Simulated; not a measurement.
# Re2Ag2O8Ga, r2SCAN: a self-consistent calculation at fixed positions

Program: an electronic-structure code (development build), plane waves with its own PAW datasets. The cell is a crystal's, with a point defect. It was generated, and needn't be a real material.

## Input

Lengths are in Å, energies in eV and positions fractional. Keys for the starting density, mixing and convergence are left out.

```yaml
crystal:
  lattice:
    - [-0.024947, 5.732624, 0.071817]
    - [5.4899, -0.024947, -0.081981]
    - [2.822457, 2.775015, -6.20065]
  atoms:
    - { symbol: Re, position: [0.379931, 0.125149, 0.747589] }
    - { symbol: Re, position: [0.634751, 0.885822, 0.241348] }
    - { symbol: Ag, position: [0.117144, 0.371713, 0.254501] }
    - { symbol: Ag, position: [0.875606, 0.628027, 0.743244] }
    - { symbol: O, position: [0.427379, 0.277614, 0.912005] }
    - { symbol: O, position: [0.777025, 0.65039, 0.415479] }
    - { symbol: O, position: [0.158126, 0.802255, 0.913042] }
    - { symbol: O, position: [0.303382, 0.921728, 0.42448] }
    - { symbol: O, position: [0.575592, 0.725343, 0.082555] }
    - { symbol: O, position: [0.212267, 0.343709, 0.58857] }
    - { symbol: O, position: [0.843641, 0.189177, 0.086284] }
    - { symbol: O, position: [0.692132, 0.074003, 0.589167] }
    - { symbol: Ga, position: [0.361167, 0.598952, 0.766094] }
kpoints:
  mp_grid: { grid: [4, 4, 3], shift: [0.0, 0.0, 0.5] }
magnetization:
  spin_polarized: false
scf:
  occupations: { method: fermi_dirac }
  lower_state_search: "off"
hamiltonian:
  pseudopotentials: { kind: paw }
  xc: r2scan
basis:
  ecutwfc: 500
```

## Result

- Free energy: -45299.4786 eV per cell, -3484.5753 eV per atom (its zero depends on the PAW datasets)
- Energy extrapolated to zero smearing: -45299.3748 eV per cell
- Valence electrons: 129
- k-points at the start of the run: 26
- Spin: not polarised

Electrons near each atom are the smooth valence density's integral over a sphere (radii in Å: Re 1.40, Ag 1.40, O 0.95, Ga 1.40). The spheres may overlap, only waves up to 11 Å⁻¹ are summed, and the values aren't ionic charges.

| Atom | Electrons |
|---|---|
| Re 1 | 14.71 |
| Re 2 | 14.61 |
| Ag 3 | 17.72 |
| Ag 4 | 17.77 |
| O 5 | 5.82 |
| O 6 | 5.61 |
| O 7 | 5.73 |
| O 8 | 5.55 |
| O 9 | 5.63 |
| O 10 | 5.60 |
| O 11 | 5.75 |
| O 12 | 5.63 |
| Ga 13 | 12.58 |

Long-wave Fourier components of the smooth valence density, as its integral over the cell times exp(-iG·r), in electrons:

| h k l | d, Å | Re | Im |
|---|---|---|---|
| 0 0 1 | 6.192 | 0.24 | 12.3 |
| 1 0 0 | 5.252 | -5.06 | -7.16 |
| 1 0 1 | 5.152 | 6.66 | -8.72 |
| 0 1 1 | 5.073 | -7.81 | -8.19 |
| 0 1 0 | 4.964 | -9.10 | 5.98 |
| 1 -1 0 | 3.980 | -0.29 | 10.4 |
| 1 1 1 | 3.947 | -1.74 | 10.4 |
| 1 -1 -1 | 3.409 | -36.3 | 1.29 |
| 1 0 -1 | 3.390 | -11.1 | 7.17 |
| 0 1 2 | 3.346 | 6.54 | -6.99 |
| 1 1 2 | 3.334 | 36.2 | -0.24 |
| 1 1 0 | 3.323 | -36.4 | 2.93 |
| 1 0 2 | 3.311 | 9.51 | 5.07 |
| 1 -1 1 | 3.291 | 36.5 | 2.86 |

This state isn't known to be the ground state.
